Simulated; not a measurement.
# Y2Ba2Fe4O10, PBE: a self-consistent calculation at fixed positions

Program: an electronic-structure code (development build), plane waves with its own PAW datasets. The cell is strained, with displaced atoms. It was generated, and needn't be a real material.

## Input

Lengths are in Å, energies in eV and positions fractional. Keys for the starting density, mixing and convergence are left out.

```yaml
crystal:
  lattice:
    - [4.040604, -0.034391, 0.002935]
    - [-0.068434, 8.141848, 0.058177]
    - [0.005646, 0.056232, 7.695209]
  atoms:
    - { symbol: "Y", position: [0.002252, 0.995143, 0.504072] }
    - { symbol: "Y", position: [0.011801, 0.491254, 0.506089] }
    - { symbol: Ba, position: [0.989608, 0.007345, 0.007759] }
    - { symbol: Ba, position: [0.998697, 0.499221, 0.000519] }
    - { symbol: Fe, position: [0.499549, 0.256876, 0.273079] }
    - { symbol: Fe, position: [0.490704, 0.748181, 0.259613] }
    - { symbol: Fe, position: [0.503654, 0.249463, 0.729756] }
    - { symbol: Fe, position: [0.501842, 0.74907, 0.732023] }
    - { symbol: O, position: [0.492866, 0.25091, 0.996524] }
    - { symbol: O, position: [0.499673, 0.755418, 0.999984] }
    - { symbol: O, position: [0.487261, 0.993174, 0.323673] }
    - { symbol: O, position: [0.493628, 0.497614, 0.309025] }
    - { symbol: O, position: [0.509609, 0.999422, 0.668623] }
    - { symbol: O, position: [0.499202, 0.501214, 0.692023] }
    - { symbol: O, position: [0.00662, 0.248287, 0.309559] }
    - { symbol: O, position: [0.021789, 0.737843, 0.31916] }
    - { symbol: O, position: [0.991856, 0.243911, 0.680574] }
    - { symbol: O, position: [0.996541, 0.751805, 0.68592] }
kpoints:
  mp_grid: { grid: [5, 3, 3], shift: [0.5, 0.5, 0.5] }
magnetization:
  spin_polarized: false
scf:
  occupations: { method: gaussian, width: 0.2533 }
  lower_state_search: "off"
hamiltonian:
  pseudopotentials: { kind: paw }
  xc: pbe
basis:
  ecutwfc: 420
```

## Result

- Free energy: -43201.8992 eV per cell, -2400.1055 eV per atom (its zero depends on the PAW datasets)
- Energy extrapolated to zero smearing: -43201.4736 eV per cell
- Valence electrons: 166
- k-points at the start of the run: 23
- Spin: not polarised

Electrons near each atom are the smooth valence density's integral over a sphere (radii in Å: Y 1.40, Ba 1.40, Fe 1.40, O 0.95). The spheres may overlap, only waves up to 11 Å⁻¹ are summed, and the values aren't ionic charges.

| Atom | Electrons |
|---|---|
| Y 1 | 8.80 |
| Y 2 | 8.75 |
| Ba 3 | 7.34 |
| Ba 4 | 7.33 |
| Fe 5 | 15.70 |
| Fe 6 | 15.78 |
| Fe 7 | 15.70 |
| Fe 8 | 15.70 |
| O 9 | 5.56 |
| O 10 | 5.57 |
| O 11 | 5.59 |
| O 12 | 5.61 |
| O 13 | 5.61 |
| O 14 | 5.61 |
| O 15 | 5.61 |
| O 16 | 5.60 |
| O 17 | 5.62 |
| O 18 | 5.61 |

Long-wave Fourier components of the smooth valence density, as the integral over the cell of the density times exp(-iG·r), in electrons:

| h k l | d, Å | Re | Im |
|---|---|---|---|
| 0 1 0 | 8.140 | -0.77 | -0.45 |
| 0 0 1 | 7.695 | -16.5 | 0.08 |
| 0 1 1 | 5.633 | -0.90 | 1.76 |
| 0 1 -1 | 5.552 | -1.04 | 0.24 |
| 0 2 0 | 4.070 | -37.9 | 1.13 |
| 1 0 0 | 4.040 | -38.0 | -1.70 |
| 0 0 2 | 3.847 | -43.3 | -2.48 |
| 1 -1 0 | 3.644 | -0.74 | 1.43 |
| 0 2 1 | 3.619 | -7.23 | -0.99 |
| 1 1 0 | 3.595 | 1.75 | 0.27 |
| 1 0 1 | 3.579 | -10.7 | 1.10 |
| 0 2 -1 | 3.576 | -9.14 | -0.87 |
| 1 0 -1 | 3.575 | -4.56 | 0.85 |
| 0 1 2 | 3.498 | 3.80 | -2.00 |

This state isn't known to be the ground state. Spin polarisation was switched off, and a magnetic state may lie much lower.
